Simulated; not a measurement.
# CH4, B3LYP: a self-consistent calculation at fixed positions

Program: an electronic-structure code (development build), plane waves with its own PAW datasets. The system is an isolated atom, molecule or cluster in a periodic box.

## Input

Lengths are in Å, energies in eV and positions fractional. Keys for the starting density, mixing and convergence are left out.

```yaml
crystal:
  lattice:
    - [10.23581, 0.0, 0.0]
    - [0.0, 10.184113, 0.0]
    - [0.0, 0.0, 10.149449]
  atoms:
    - { symbol: C, position: [0.517217251, 0.525090727, 0.476980145] }
    - { symbol: H, position: [0.581290202, 0.57916472, 0.422272543] }
    - { symbol: H, position: [0.508169925, 0.553874567, 0.577727457] }
    - { symbol: H, position: [0.418709798, 0.523832639, 0.435649765] }
    - { symbol: H, position: [0.54893016, 0.42083528, 0.47506997] }
kpoints:
  mp_grid: { grid: [1, 1, 1], shift: [0, 0, 0] }
magnetization:
  spin_polarized: false
scf:
  occupations: { method: fermi_dirac }
hamiltonian:
  pseudopotentials: { kind: paw }
  xc: b3lyp
basis:
  ecutwfc: 420
```

## Result

- Free energy: -317.6210 eV per cell, -63.5242 eV per atom (its zero depends on the PAW datasets)
- Valence electrons: 8
- k-points at the start of the run: 1
- Spin: not polarised

Electrons near each atom are the smooth valence density's integral over a sphere (radii in Å: C 1.06, H 0.66). The spheres may overlap, only waves up to 11 Å⁻¹ are summed, and the values aren't ionic charges.

| Atom | Electrons |
|---|---|
| C 1 | 4.68 |
| H 2 | 0.97 |
| H 3 | 0.90 |
| H 4 | 0.88 |
| H 5 | 0.85 |

Long-wave Fourier components of the smooth valence density, as its integral over the cell times exp(-iG·r), in electrons:

| h k l | d, Å | Re | Im |
|---|---|---|---|
| 1 0 0 | 10.236 | -7.37 | 0.75 |
| 0 1 0 | 10.184 | -7.33 | 1.06 |
| 0 0 1 | 10.149 | -7.33 | -1.08 |
| 1 1 0 | 7.220 | 6.67 | -1.61 |
| 1 -1 0 | 7.220 | 6.85 | 0.33 |
| 1 0 1 | 7.207 | 6.86 | 0.24 |
| 1 0 -1 | 7.207 | 6.65 | -1.63 |
| 0 1 1 | 7.189 | 6.85 | 0.05 |
| 0 1 -1 | 7.189 | 6.59 | -1.91 |
| 1 1 1 | 5.883 | -6.32 | 0.63 |
| 1 1 -1 | 5.883 | -5.96 | 2.24 |
| 1 -1 1 | 5.883 | -6.25 | -1.15 |
| 1 -1 -1 | 5.883 | -6.30 | 0.64 |
| 2 0 0 | 5.118 | 5.76 | -1.29 |

This state isn't known to be the ground state.
